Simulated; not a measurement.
# Se6Si2Bi2, a composed functional: a self-consistent calculation at fixed positions

Program: an electronic-structure code (development build), plane waves with its own PAW datasets. The cell is a known structure type with other elements put in, at an estimated volume, with no exact symmetry. It was generated, and needn't be a real material.

## Input

Lengths are in Å, energies in eV and positions fractional. Keys for the starting density, mixing and convergence are left out.

```yaml
crystal:
  lattice:
    - [-2.60167886, -0.00653812, 6.47696008]
    - [6.04338472, 0.13239501, 0.18027953]
    - [1.8508501, 6.54779832, 3.38001446]
  atoms:
    - { symbol: Se, position: [0.082691, 0.099622, 0.861756] }
    - { symbol: Se, position: [0.93945, 0.46261, 0.13502] }
    - { symbol: Si, position: [0.722182, 0.800487, 0.051881] }
    - { symbol: Si, position: [0.773644, 0.355659, 0.946484] }
    - { symbol: Se, position: [0.518017, 0.964056, 0.10307] }
    - { symbol: Se, position: [0.625187, 0.562262, 0.895601] }
    - { symbol: Se, position: [0.697376, 0.576678, 0.330908] }
    - { symbol: Se, position: [0.030095, 0.41692, 0.665597] }
    - { symbol: Bi, position: [0.111246, 0.089846, 0.348747] }
    - { symbol: Bi, position: [0.471208, 0.937382, 0.646274] }
kpoints:
  mp_grid: { grid: [3, 4, 3], shift: [0.0, 0.0, 0.0] }
magnetization:
  spin_polarized: false
scf:
  occupations: { method: cold, width: 0.1318 }
  lower_state_search: "off"
hamiltonian:
  pseudopotentials: { kind: paw }
  xc:
    exchange: { pbe: { weight: 1.0, kappa: 0.798, mu: 0.1963 } }
    correlation: lda
basis:
  ecutwfc: 420
```

## Result

- Free energy: -59166.1729 eV per cell, -5916.6173 eV per atom (its zero depends on the PAW datasets)
- Energy extrapolated to zero smearing: -59166.1686 eV per cell
- Valence electrons: 134
- k-points at the start of the run: 19
- Spin: not polarised

Electrons near each atom are the smooth valence density's integral over a sphere (radii in Å: Se 1.40, Si 1.40, Bi 1.40). The spheres may overlap, only waves up to 11 Å⁻¹ are summed, and the values aren't ionic charges.

| Atom | Electrons |
|---|---|
| Se 1 | 15.25 |
| Se 2 | 15.25 |
| Si 3 | 4.73 |
| Si 4 | 4.97 |
| Se 5 | 15.61 |
| Se 6 | 15.65 |
| Se 7 | 15.30 |
| Se 8 | 15.26 |
| Bi 9 | 12.68 |
| Bi 10 | 12.69 |

Long-wave Fourier components of the smooth valence density, as its integral over the cell times exp(-iG·r), in electrons:

| h k l | d, Å | Re | Im |
|---|---|---|---|
| 0 0 1 | 6.480 | 18.1 | -0.08 |
| 1 0 1 | 5.881 | 7.98 | 15.2 |
| 1 0 0 | 5.813 | 7.98 | 16.0 |
| 1 -1 0 | 5.284 | -0.47 | -0.90 |
| 0 1 1 | 5.282 | 4.49 | 3.79 |
| 0 1 0 | 5.112 | -5.68 | -4.74 |
| 1 -1 -1 | 4.156 | 14.1 | -1.05 |
| 1 -1 1 | 4.036 | -13.6 | -1.57 |
| 1 1 1 | 3.702 | -0.51 | -1.12 |
| 1 0 2 | 3.631 | -16.6 | 7.83 |
| 1 0 -1 | 3.583 | -16.7 | 7.62 |
| 0 1 2 | 3.513 | 7.78 | 1.69 |
| 0 1 -1 | 3.365 | -6.47 | -1.92 |
| 2 -1 0 | 3.287 | 18.2 | 7.89 |

This state isn't known to be the ground state.
